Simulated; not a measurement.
# Co2Si2Sr, r2SCAN +U with spin-orbit coupling: a self-consistent calculation at fixed positions

Program: an electronic-structure code (development build), plane waves with its own PAW datasets. The cell is a known structure type with other elements put in, at an estimated volume. It was generated, and needn't be a real material.

## Input

Lengths are in Å, energies in eV and positions fractional. Keys for the starting density, mixing and convergence are left out.

```yaml
crystal:
  lattice:
    - [0.0, 4.184713, 0.0]
    - [4.184713, 0.0, 0.0]
    - [2.092357, 2.092357, -4.981801]
  atoms:
    - { symbol: Co, position: [0.75, 0.25, 0.5], spin: 3, spin_axis: [0.3611, 0.3611, -0.85977] }
    - { symbol: Co, position: [0.25, 0.75, 0.5], spin: -3, spin_axis: [0.3611, 0.3611, -0.85977] }
    - { symbol: Si, position: [0.379, 0.379, 0.242] }
    - { symbol: Si, position: [0.621, 0.621, 0.758] }
    - { symbol: Sr, position: [0.0, 0.0, 0.0] }
kpoints:
  mp_grid: { grid: [5, 5, 4], shift: [0.5, 0.5, 0.0] }
magnetization:
  noncollinear: true
  spin_orbit: true
scf:
  occupations: { method: fermi_dirac }
hamiltonian:
  pseudopotentials: { kind: paw_fr }
  xc: r2scan
  hubbard:
    projectors: all-electron-ortho-atomic
    sites: [{ species: Co, l: d, u_eff: 5.14 }]
basis:
  ecutwfc: 500
```

## Result

- Free energy: -15086.9871 eV per cell, -3017.3974 eV per atom (its zero depends on the PAW datasets)
- Energy extrapolated to zero smearing: -15086.9664 eV per cell
- Valence electrons: 52
- k-points at the start of the run: 60
- Spin: spinor wavefunctions
- Total spin moment of the cell: about (0.0, 0.0, 0.0) μB

Electrons near each atom are the smooth valence density's integral over a sphere (radii in Å: Co 1.39, Si 1.40, Sr 1.40). The spheres may overlap, only waves up to 11 Å⁻¹ are summed, and the values aren't ionic charges. The spin moments are the program's own, under a smooth weight round each atom that overlaps its neighbours', so an atom can show some of a neighbour's spin and they needn't add up to the total.

| Atom | Electrons | Spin moment (x, y, z), μB |
|---|---|---|
| Co 1 | 16.59 | 0.67, 0.67, -1.59 |
| Co 2 | 16.59 | -0.67, -0.67, 1.59 |
| Si 3 | 3.59 | 0.00, 0.00, 0.00 |
| Si 4 | 3.59 | 0.00, 0.00, 0.00 |
| Sr 5 | 8.16 | 0.00, 0.00, 0.00 |

Eigenvalues of the Hubbard occupation matrices (spin and orbital together):

- Co 1 3d: 0.03 0.05 0.93 0.93 0.94 0.96 0.96 0.96 0.98 0.98
- Co 2 3d: 0.03 0.05 0.93 0.93 0.94 0.96 0.96 0.96 0.98 0.98

Long-wave Fourier components of the smooth valence density, as its integral over the cell times exp(-iG·r), in electrons:

| h k l | d, Å | Re | Im |
|---|---|---|---|
| 0 0 1 | 4.982 | -22.7 | 0.00 |
| 0 1 1 | 3.858 | 3.28 | 0.00 |
| 1 0 1 | 3.858 | 3.28 | 0.00 |
| 0 1 0 | 3.858 | 3.28 | 0.00 |
| 1 0 0 | 3.858 | 3.28 | 0.00 |
| 1 -1 0 | 2.959 | -18.4 | 0.00 |
| 1 1 1 | 2.959 | -18.4 | 0.00 |
| 0 1 2 | 2.602 | 4.63 | 0.00 |
| 1 0 2 | 2.602 | 4.63 | 0.00 |
| 0 1 -1 | 2.602 | 4.63 | 0.00 |
| 1 0 -1 | 2.602 | 4.63 | 0.00 |
| 1 1 2 | 2.544 | 26.7 | 0.00 |
| 1 -1 1 | 2.544 | 26.7 | 0.00 |
| 1 -1 -1 | 2.544 | 26.7 | 0.00 |

This state isn't known to be the ground state.
